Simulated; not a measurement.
# In3Ni2, r2SCAN +U: a self-consistent calculation at fixed positions

Program: an electronic-structure code (development build), plane waves with its own PAW datasets. The cell is a slab in vacuum. It was generated, and needn't be a real material.

## Input

Lengths are in Å, energies in eV and positions fractional. Keys for the starting density, mixing and convergence are left out.

```yaml
crystal:
  lattice:
    - [4.395514, 0.0, 0.0]
    - [2.107949, 3.777396, 0.0]
    - [0.0, 0.0, 20.72112375]
  atoms:
    - { symbol: In, position: [0.960044, 0.020425, 0.50294063] }
    - { symbol: In, position: [0.345904, 0.302175, 0.41020941] }
    - { symbol: In, position: [0.688875, 0.675015, 0.58979059] }
    - { symbol: Ni, position: [0.356649, 0.346388, 0.53990381], spin: 2.0 }
    - { symbol: Ni, position: [0.67375, 0.650822, 0.47427877], spin: 2.0 }
kpoints:
  mp_grid: { grid: [5, 5, 1], shift: [0.5, 0.0, 0.0] }
magnetization:
  spin_polarized: true
scf:
  occupations: { method: fermi_dirac }
hamiltonian:
  pseudopotentials: { kind: paw }
  xc: r2scan
  hubbard:
    projectors: all-electron-ortho-atomic
    sites: [{ species: Ni, l: d, u_eff: 6.77 }]
efield:
  axis: 3
  dipole_correction: true
basis:
  ecutwfc: 500
```

## Result

- Free energy: -28520.0368 eV per cell, -5704.0074 eV per atom (its zero depends on the PAW datasets)
- Energy extrapolated to zero smearing: -28520.0216 eV per cell
- Valence electrons: 75
- k-points at the start of the run: 13
- Spin: collinear
- Total spin moment of the cell: about 2.0 μB

Electrons near each atom are the smooth valence density's integral over a sphere (radii in Å: In 1.40, Ni 1.38). The spheres may overlap, only waves up to 11 Å⁻¹ are summed, and the values aren't ionic charges. The spin moments are the program's own, from other spheres that don't overlap.

| Atom | Electrons | Spin moment, μB |
|---|---|---|
| In 1 | 11.75 | -0.01 |
| In 2 | 11.39 | 0.00 |
| In 3 | 11.53 | 0.00 |
| Ni 4 | 17.61 | 0.97 |
| Ni 5 | 17.71 | 0.96 |

Long-wave Fourier components of the smooth valence density, as the integral over the cell of the density times exp(-iG·r), in electrons:

| h k l | d, Å | Re | Im |
|---|---|---|---|
| 0 0 1 | 20.721 | -69.4 | 1.80 |
| 0 0 2 | 10.361 | 54.7 | -3.31 |
| 0 0 3 | 6.907 | -36.0 | 4.32 |
| 0 0 4 | 5.180 | 18.9 | -4.68 |
| 0 0 5 | 4.144 | -6.93 | 4.38 |
| 1 0 0 | 3.838 | -16.0 | 4.79 |
| 0 1 0 | 3.777 | -15.3 | -1.80 |
| 1 0 1 | 3.774 | 10.9 | -4.94 |
| 1 0 -1 | 3.774 | 17.6 | -4.67 |
| 1 1 0 | 3.760 | -13.4 | 2.51 |
| 0 1 1 | 3.716 | 10.0 | 0.31 |
| 0 1 -1 | 3.716 | 17.5 | 2.65 |
| 1 1 1 | 3.699 | 13.0 | -2.24 |
| 1 1 -1 | 3.699 | 9.68 | -2.07 |

This state isn't known to be the ground state.
